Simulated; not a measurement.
# Cl6Al2, PBE: a self-consistent calculation at fixed positions

Program: an electronic-structure code (development build), plane waves with its own PAW datasets. The cell is a slab in vacuum. It was generated, and needn't be a real material.

## Input

Lengths are in Å, energies in eV and positions fractional. Keys for the starting density, mixing and convergence are left out.

```yaml
crystal:
  lattice:
    - [5.910745, 0.0, 0.0]
    - [0.858369, -6.103081, 0.0]
    - [0.0, 0.0, 19.74677789]
  atoms:
    - { symbol: Cl, position: [0.393201, 0.24739, 0.39648905] }
    - { symbol: Cl, position: [0.622658, 0.912749, 0.51768382] }
    - { symbol: Cl, position: [0.077314, 0.002847, 0.60351095] }
    - { symbol: Cl, position: [0.842545, 0.330473, 0.48186417] }
    - { symbol: Cl, position: [0.103714, 0.821319, 0.42997616] }
    - { symbol: Cl, position: [0.37616, 0.419787, 0.56877036] }
    - { symbol: Al, position: [0.731316, 0.197766, 0.58092259] }
    - { symbol: Al, position: [0.749874, 0.035278, 0.42045781] }
kpoints:
  mp_grid: { grid: [3, 3, 1], shift: [0.0, 0.0, 0.0] }
magnetization:
  spin_polarized: false
scf:
  occupations: { method: fermi_dirac }
hamiltonian:
  pseudopotentials: { kind: paw }
  xc: pbe
basis:
  ecutwfc: 420
efield:
  axis: 3
  dipole_correction: true
```

## Result

- Free energy: -7560.1437 eV per cell, -945.0180 eV per atom (its zero depends on the PAW datasets)
- Energy extrapolated to zero smearing: -7560.1437 eV per cell
- Valence electrons: 48
- k-points at the start of the run: 5
- Spin: not polarised

Electrons near each atom are the smooth valence density's integral over a sphere (radii in Å: Cl 1.28, Al 1.40). The spheres may overlap, only waves up to 11 Å⁻¹ are summed, and the values aren't ionic charges.

| Atom | Electrons |
|---|---|
| Cl 1 | 6.14 |
| Cl 2 | 6.30 |
| Cl 3 | 6.17 |
| Cl 4 | 6.30 |
| Cl 5 | 6.15 |
| Cl 6 | 6.14 |
| Al 7 | 2.12 |
| Al 8 | 2.08 |

Long-wave Fourier components of the smooth valence density, as its integral over the cell times exp(-iG·r), in electrons:

| h k l | d, Å | Re | Im |
|---|---|---|---|
| 0 0 1 | 19.747 | -42.2 | -0.06 |
| 0 0 2 | 9.873 | 27.5 | 0.09 |
| 0 0 3 | 6.582 | -10.5 | -0.08 |
| 0 1 0 | 6.103 | 7.88 | -7.77 |
| 1 0 0 | 5.853 | -0.07 | -2.17 |
| 0 1 1 | 5.831 | -6.93 | 7.05 |
| 0 1 -1 | 5.831 | -6.01 | 5.71 |
| 1 0 1 | 5.612 | -0.03 | 1.86 |
| 1 0 -1 | 5.612 | 0.48 | -0.86 |
| 0 1 2 | 5.191 | 3.31 | -3.63 |
| 0 1 -2 | 5.191 | 2.78 | -2.41 |
| 1 0 2 | 5.035 | -0.32 | 2.73 |
| 1 0 -2 | 5.035 | -0.90 | 4.55 |
| 0 0 4 | 4.937 | -2.40 | 0.04 |

This state isn't known to be the ground state.
